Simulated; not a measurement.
# Fe4As4S4, a composed functional: a self-consistent calculation at fixed positions

Program: an electronic-structure code (development build), plane waves with its own PAW datasets. The cell matches entry 1010913 of the Crystallography Open Database, at 0.972 times its volume per atom.

## Input

Lengths are in Å, energies in eV and positions fractional. Keys for the starting density, mixing and convergence are left out.

```yaml
crystal:
  lattice:
    - [-4.70999041, 0.0, 3.17961498]
    - [0.0, -5.59651858, 0.0]
    - [4.70999041, 0.0, 3.17961498]
  atoms:
    - { symbol: Fe, position: [0.275, 0.0, 0.275] }
    - { symbol: Fe, position: [0.725, 0.0, 0.725] }
    - { symbol: Fe, position: [0.725, 0.5, 0.225] }
    - { symbol: Fe, position: [0.275, 0.5, 0.775] }
    - { symbol: As, position: [0.853, 0.872, 0.147] }
    - { symbol: As, position: [0.147, 0.128, 0.853] }
    - { symbol: As, position: [0.147, 0.372, 0.353] }
    - { symbol: As, position: [0.853, 0.628, 0.647] }
    - { symbol: S, position: [0.333, 0.868, 0.667] }
    - { symbol: S, position: [0.667, 0.132, 0.333] }
    - { symbol: S, position: [0.667, 0.368, 0.833] }
    - { symbol: S, position: [0.333, 0.632, 0.167] }
kpoints:
  mp_grid: { grid: [4, 3, 4], shift: [0.5, 0.5, 0.5] }
magnetization:
  spin_polarized: false
scf:
  occupations: { method: fermi_dirac }
  lower_state_search: "off"
hamiltonian:
  pseudopotentials: { kind: paw }
  xc: { exchange: { slater: 0.8, rpw86: 0.2 }, correlation: lda }
basis:
  ecutwfc: 420
```

## Result

- Free energy: -40521.3162 eV per cell, -3376.7763 eV per atom (its zero depends on the PAW datasets)
- Energy extrapolated to zero smearing: -40521.2754 eV per cell
- Valence electrons: 148
- k-points at the start of the run: 16
- Spin: not polarised

Electrons near each atom are the smooth valence density's integral over a sphere (radii in Å: Fe 1.40, As 1.40, S 1.32). The spheres may overlap, only waves up to 11 Å⁻¹ are summed, and the values aren't ionic charges.

| Atom | Electrons |
|---|---|
| Fe 1 | 16.56 |
| Fe 2 | 16.56 |
| Fe 3 | 16.56 |
| Fe 4 | 16.56 |
| As 5 | 14.42 |
| As 6 | 14.42 |
| As 7 | 14.42 |
| As 8 | 14.42 |
| S 9 | 5.64 |
| S 10 | 5.64 |
| S 11 | 5.64 |
| S 12 | 5.64 |

Long-wave Fourier components of the smooth valence density, as its integral over the cell times exp(-iG·r), in electrons:

| h k l | d, Å | Re | Im |
|---|---|---|---|
| 1 0 0 | 5.271 | 13.2 | 0.00 |
| 0 1 1 | 3.837 | 6.44 | 0.00 |
| 0 1 -1 | 3.837 | 6.44 | 0.00 |
| 1 1 0 | 3.837 | -17.4 | 0.00 |
| 1 -1 0 | 3.837 | 17.4 | 0.00 |
| 1 1 -1 | 3.604 | 37.6 | 0.00 |
| 1 -1 -1 | 3.604 | 37.6 | 0.00 |
| 1 0 -2 | 2.816 | -33.6 | 0.00 |
| 0 2 0 | 2.798 | 41.8 | 0.00 |
| 1 1 1 | 2.765 | -9.40 | 0.00 |
| 1 -1 1 | 2.765 | -9.40 | 0.00 |
| 0 0 2 | 2.635 | -54.5 | 0.00 |
| 2 0 0 | 2.635 | -54.5 | 0.00 |
| 1 1 -2 | 2.515 | -9.23 | 0.00 |

This state isn't known to be the ground state.
